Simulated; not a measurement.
# La4Sb4, r2SCAN: a self-consistent calculation at fixed positions

Program: an electronic-structure code (development build), plane waves with its own PAW datasets. The cell is disordered. It was generated, and needn't be a real material.

## Input

Lengths are in Å, energies in eV and positions fractional. Keys for the starting density, mixing and convergence are left out.

```yaml
crystal:
  lattice:
    - [7.923104, -0.948826, 0.88167]
    - [0.437869, 6.472499, 0.961298]
    - [-1.022506, 0.332953, 5.44612]
  atoms:
    - { symbol: La, position: [0.857443, 0.29781, 0.93751] }
    - { symbol: La, position: [0.809031, 0.922663, 0.519387] }
    - { symbol: La, position: [0.242011, 0.096412, 0.773308] }
    - { symbol: La, position: [0.482501, 0.315554, 0.256414] }
    - { symbol: Sb, position: [0.526013, 0.567664, 0.702308] }
    - { symbol: Sb, position: [0.283917, 0.760137, 0.328099] }
    - { symbol: Sb, position: [0.585557, 0.858289, 0.020014] }
    - { symbol: Sb, position: [0.191433, 0.594681, 0.890604] }
kpoints:
  mp_grid: { grid: [3, 3, 4], shift: [0.0, 0.0, 0.5] }
magnetization:
  spin_polarized: false
scf:
  occupations: { method: fermi_dirac }
  lower_state_search: "off"
hamiltonian:
  pseudopotentials: { kind: paw }
  xc: r2scan
basis:
  ecutwfc: 500
```

## Result

- Free energy: -51057.2910 eV per cell, -6382.1614 eV per atom (its zero depends on the PAW datasets)
- Energy extrapolated to zero smearing: -51057.1300 eV per cell
- Valence electrons: 104
- k-points at the start of the run: 18
- Spin: not polarised

Electrons near each atom are the smooth valence density's integral over a sphere (radii in Å: La 1.40, Sb 1.40). The spheres may overlap, only waves up to 11 Å⁻¹ are summed, and the values aren't ionic charges.

| Atom | Electrons |
|---|---|
| La 1 | 8.20 |
| La 2 | 8.18 |
| La 3 | 8.22 |
| La 4 | 8.24 |
| Sb 5 | 13.25 |
| Sb 6 | 13.10 |
| Sb 7 | 13.21 |
| Sb 8 | 13.20 |

Long-wave Fourier components of the smooth valence density, as its integral over the cell times exp(-iG·r), in electrons:

| h k l | d, Å | Re | Im |
|---|---|---|---|
| 1 0 0 | 8.000 | -22.9 | -11.3 |
| 0 1 0 | 6.436 | -5.19 | 19.3 |
| 0 0 1 | 5.434 | 12.9 | 11.1 |
| 1 -1 0 | 5.064 | -5.25 | 19.3 |
| 1 1 0 | 4.968 | 14.6 | -0.43 |
| 1 0 -1 | 4.663 | 0.64 | -4.25 |
| 0 1 1 | 4.602 | -1.77 | -11.8 |
| 1 0 1 | 4.344 | -1.50 | 3.83 |
| 1 -1 -1 | 4.131 | -10.2 | -1.62 |
| 2 0 0 | 4.000 | -8.25 | -5.77 |
| 1 1 1 | 3.860 | -5.18 | -4.36 |
| 0 1 -1 | 3.813 | -5.25 | 8.21 |
| 1 1 -1 | 3.499 | -18.1 | -1.35 |
| 2 -1 0 | 3.428 | -20.2 | 11.7 |

This state isn't known to be the ground state.
